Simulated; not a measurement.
# Sm6Sn2O6, PBE: a self-consistent calculation at fixed positions

Program: an electronic-structure code (development build), plane waves with its own PAW datasets. The cell is a known structure type with other elements put in, then strained and with its atoms displaced. It was generated, and needn't be a real material.

## Input

Lengths are in Å, energies in eV and positions fractional. Keys for the starting density, mixing and convergence are left out.

```yaml
crystal:
  lattice:
    - [0.011593, 3.895272, 0.000357]
    - [6.53244, -1.928073, 0.006409]
    - [-0.998795, 1.943714, -10.321973]
  atoms:
    - { symbol: Sm, position: [0.131546, 0.787863, 0.574731] }
    - { symbol: Sm, position: [0.842628, 0.196973, 0.439425] }
    - { symbol: Sm, position: [0.370679, 0.918824, 0.209029] }
    - { symbol: Sm, position: [0.648051, 0.09913, 0.792863] }
    - { symbol: Sm, position: [0.900954, 0.647619, 0.900779] }
    - { symbol: Sm, position: [0.084315, 0.365697, 0.109585] }
    - { symbol: Sn, position: [0.373997, 0.42349, 0.69517] }
    - { symbol: Sn, position: [0.612785, 0.566741, 0.320774] }
    - { symbol: O, position: [0.283005, 0.03979, 0.416685] }
    - { symbol: O, position: [0.692006, 0.948431, 0.583125] }
    - { symbol: O, position: [0.354734, 0.698317, 0.012841] }
    - { symbol: O, position: [0.665992, 0.318646, 0.976595] }
    - { symbol: O, position: [0.951113, 0.05103, 0.205426] }
    - { symbol: O, position: [0.078325, 0.935012, 0.799062] }
kpoints:
  mp_grid: { grid: [5, 3, 2], shift: [0.5, 0.5, 0.5] }
magnetization:
  spin_polarized: false
scf:
  occupations: { method: fermi_dirac }
  lower_state_search: "off"
hamiltonian:
  pseudopotentials: { kind: paw }
  xc: pbe
basis:
  ecutwfc: 420
```

## Result

- Free energy: -64913.8599 eV per cell, -4636.7043 eV per atom (its zero depends on the PAW datasets)
- Energy extrapolated to zero smearing: -64911.8259 eV per cell
- Valence electrons: 160
- k-points at the start of the run: 15
- Spin: not polarised

Electrons near each atom are the smooth valence density's integral over a sphere (radii in Å: Sm 1.40, Sn 1.40, O 0.95). The spheres may overlap, only waves up to 11 Å⁻¹ are summed, and the values aren't ionic charges.

| Atom | Electrons |
|---|---|
| Sm 1 | 13.84 |
| Sm 2 | 13.86 |
| Sm 3 | 14.02 |
| Sm 4 | 13.94 |
| Sm 5 | 13.89 |
| Sm 6 | 13.78 |
| Sn 7 | 12.36 |
| Sn 8 | 12.32 |
| O 9 | 5.73 |
| O 10 | 5.73 |
| O 11 | 5.66 |
| O 12 | 5.66 |
| O 13 | 5.73 |
| O 14 | 5.72 |

Long-wave Fourier components of the smooth valence density, as its integral over the cell times exp(-iG·r), in electrons:

| h k l | d, Å | Re | Im |
|---|---|---|---|
| 0 0 1 | 10.321 | -1.09 | 1.25 |
| 0 1 0 | 6.507 | 8.53 | 0.21 |
| 0 1 -1 | 5.765 | -12.5 | 1.24 |
| 0 1 1 | 5.276 | -19.7 | -0.07 |
| 0 0 2 | 5.161 | -7.93 | 0.97 |
| 0 1 -2 | 4.251 | -11.5 | 2.64 |
| 0 1 2 | 3.863 | -7.42 | 1.63 |
| 1 0 0 | 3.696 | 3.37 | 1.32 |
| 1 -1 1 | 3.684 | 4.09 | -0.65 |
| 1 0 1 | 3.660 | -1.65 | 0.34 |
| 1 -1 0 | 3.649 | -14.0 | -1.30 |
| 0 0 3 | 3.440 | -8.90 | 0.47 |
| 1 0 -1 | 3.324 | 8.45 | -0.71 |
| 1 -1 2 | 3.315 | 6.28 | 2.49 |

This state isn't known to be the ground state.
